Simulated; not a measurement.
# Rb2NaCrF6, PBE: a self-consistent calculation at fixed positions

Program: an electronic-structure code (development build), plane waves with its own PAW datasets. The cell is a slab in vacuum. It was generated, and needn't be a real material.

## Input

Lengths are in Å, energies in eV and positions fractional. Keys for the starting density, mixing and convergence are left out.

```yaml
crystal:
  lattice:
    - [6.030816, 0.0, 0.0]
    - [3.128799, -5.213699, 0.0]
    - [0.0, 0.0, 16.419076]
  atoms:
    - { symbol: Rb, position: [0.297559, 0.288415, 0.048729] }
    - { symbol: Rb, position: [0.929792, 0.981939, 0.191583] }
    - { symbol: Na, position: [0.604624, 0.648167, 0.120189] }
    - { symbol: Cr, position: [0.250357, 0.322291, 0.26921] }
    - { symbol: F, position: [0.80124, 0.304628, 0.036943] }
    - { symbol: F, position: [0.41628, 0.472725, 0.200743] }
    - { symbol: F, position: [0.420304, 0.99677, 0.196309] }
    - { symbol: F, position: [0.795965, 0.802758, 0.04016] }
    - { symbol: F, position: [0.274741, 0.799102, 0.032994] }
    - { symbol: F, position: [0.968626, 0.492059, 0.196633] }
kpoints:
  mp_grid: { grid: [4, 4, 1], shift: [0.5, 0.0, 0.0] }
magnetization:
  spin_polarized: false
scf:
  occupations: { method: fermi_dirac }
  lower_state_search: "off"
hamiltonian:
  pseudopotentials: { kind: paw }
  xc: pbe
basis:
  ecutwfc: 420
```

## Result

- Free energy: -16248.9352 eV per cell, -1624.8935 eV per atom (its zero depends on the PAW datasets)
- Energy extrapolated to zero smearing: -16248.6315 eV per cell
- Valence electrons: 83
- k-points at the start of the run: 8
- Spin: not polarised

Electrons near each atom are the smooth valence density's integral over a sphere (radii in Å: Rb 1.40, Na 1.40, Cr 1.40, F 0.96). The spheres may overlap, only waves up to 11 Å⁻¹ are summed, and the values aren't ionic charges.

| Atom | Electrons |
|---|---|
| Rb 1 | 7.45 |
| Rb 2 | 7.45 |
| Na 3 | 8.51 |
| Cr 4 | 13.20 |
| F 5 | 6.54 |
| F 6 | 6.65 |
| F 7 | 6.65 |
| F 8 | 6.55 |
| F 9 | 6.53 |
| F 10 | 6.68 |

Long-wave Fourier components of the smooth valence density, as the integral over the cell of the density times exp(-iG·r), in electrons:

| h k l | d, Å | Re | Im |
|---|---|---|---|
| 0 0 1 | 16.419 | 43.6 | -54.7 |
| 0 0 2 | 8.210 | -9.00 | -37.0 |
| 0 0 3 | 5.473 | -4.00 | 1.08 |
| 1 1 0 | 5.269 | -12.0 | 0.35 |
| 0 1 0 | 5.214 | -9.41 | -4.85 |
| 1 0 0 | 5.171 | -4.31 | -9.48 |
| 1 1 1 | 5.017 | 3.83 | 7.20 |
| 1 1 -1 | 5.017 | -1.72 | -17.8 |
| 0 1 1 | 4.969 | -9.05 | 14.3 |
| 0 1 -1 | 4.969 | 5.17 | -2.63 |
| 1 0 1 | 4.932 | -13.6 | 7.68 |
| 1 0 -1 | 4.932 | 7.96 | 0.75 |
| 1 1 2 | 4.435 | 5.63 | -7.82 |
| 1 1 -2 | 4.435 | 18.5 | -7.32 |

This state isn't known to be the ground state. Spin polarisation was switched off, and a magnetic state may lie much lower.
